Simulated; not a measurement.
# Si2Cu2Pr2, a composed functional: a self-consistent calculation at fixed positions

Program: an electronic-structure code (development build), plane waves with its own PAW datasets. The cell is strained, with displaced atoms. It was generated, and needn't be a real material.

## Input

Lengths are in Å, energies in eV and positions fractional. Keys for the starting density, mixing and convergence are left out.

```yaml
crystal:
  lattice:
    - [4.226562, 0.049031, -0.086599]
    - [-2.070819, 3.698414, 0.051751]
    - [-0.162204, 0.018279, 8.463489]
  atoms:
    - { symbol: Si, position: [0.30678, 0.551317, 0.768955] }
    - { symbol: Si, position: [0.617727, 0.302033, 0.233376] }
    - { symbol: Cu, position: [0.366141, 0.629515, 0.226256] }
    - { symbol: Cu, position: [0.646041, 0.315932, 0.754741] }
    - { symbol: Pr, position: [0.911595, 0.918916, 0.986441] }
    - { symbol: Pr, position: [0.990394, 0.979583, 0.506267] }
kpoints:
  mp_grid: { grid: [5, 5, 2], shift: [0.5, 0.5, 0.0] }
magnetization:
  spin_polarized: false
scf:
  occupations: { method: fermi_dirac }
  lower_state_search: standard
hamiltonian:
  pseudopotentials: { kind: paw }
  xc: { exchange: r2scan, correlation: pbesol }
basis:
  ecutwfc: 500
```

## Result

- Free energy: -28472.1391 eV per cell, -4745.3565 eV per atom (its zero depends on the PAW datasets)
- Energy extrapolated to zero smearing: -28471.7911 eV per cell
- Valence electrons: 72
- k-points at the start of the run: 26
- Spin: not polarised

Electrons near each atom are the smooth valence density's integral over a sphere (radii in Å: Si 1.40, Cu 1.40, Pr 1.40). The spheres may overlap, only waves up to 11 Å⁻¹ are summed, and the values aren't ionic charges.

| Atom | Electrons |
|---|---|
| Si 1 | 3.60 |
| Si 2 | 3.48 |
| Cu 3 | 18.73 |
| Cu 4 | 18.79 |
| Pr 5 | 10.35 |
| Pr 6 | 10.29 |

Long-wave Fourier components of the smooth valence density, as the integral over the cell of the density times exp(-iG·r), in electrons:

| h k l | d, Å | Re | Im |
|---|---|---|---|
| 0 0 1 | 8.458 | 4.05 | 1.60 |
| 0 0 2 | 4.229 | -20.5 | -3.05 |
| 0 1 0 | 3.722 | -6.28 | 0.25 |
| 1 0 0 | 3.710 | -9.02 | 4.55 |
| 1 -1 0 | 3.637 | 4.59 | 1.93 |
| 1 0 -1 | 3.439 | 18.4 | -0.50 |
| 0 1 1 | 3.413 | 20.1 | 7.55 |
| 0 1 -1 | 3.400 | -25.7 | -0.48 |
| 1 -1 -1 | 3.387 | -26.1 | 7.33 |
| 1 0 1 | 3.358 | -24.2 | 3.69 |
| 1 -1 1 | 3.298 | 25.0 | -2.01 |
| 1 0 -2 | 2.835 | 31.9 | -0.57 |
| 0 0 3 | 2.819 | -8.10 | 0.56 |
| 1 -1 -2 | 2.809 | 13.7 | -1.78 |

This state isn't known to be the ground state. Spin polarisation was switched off, and a magnetic state may lie much lower.
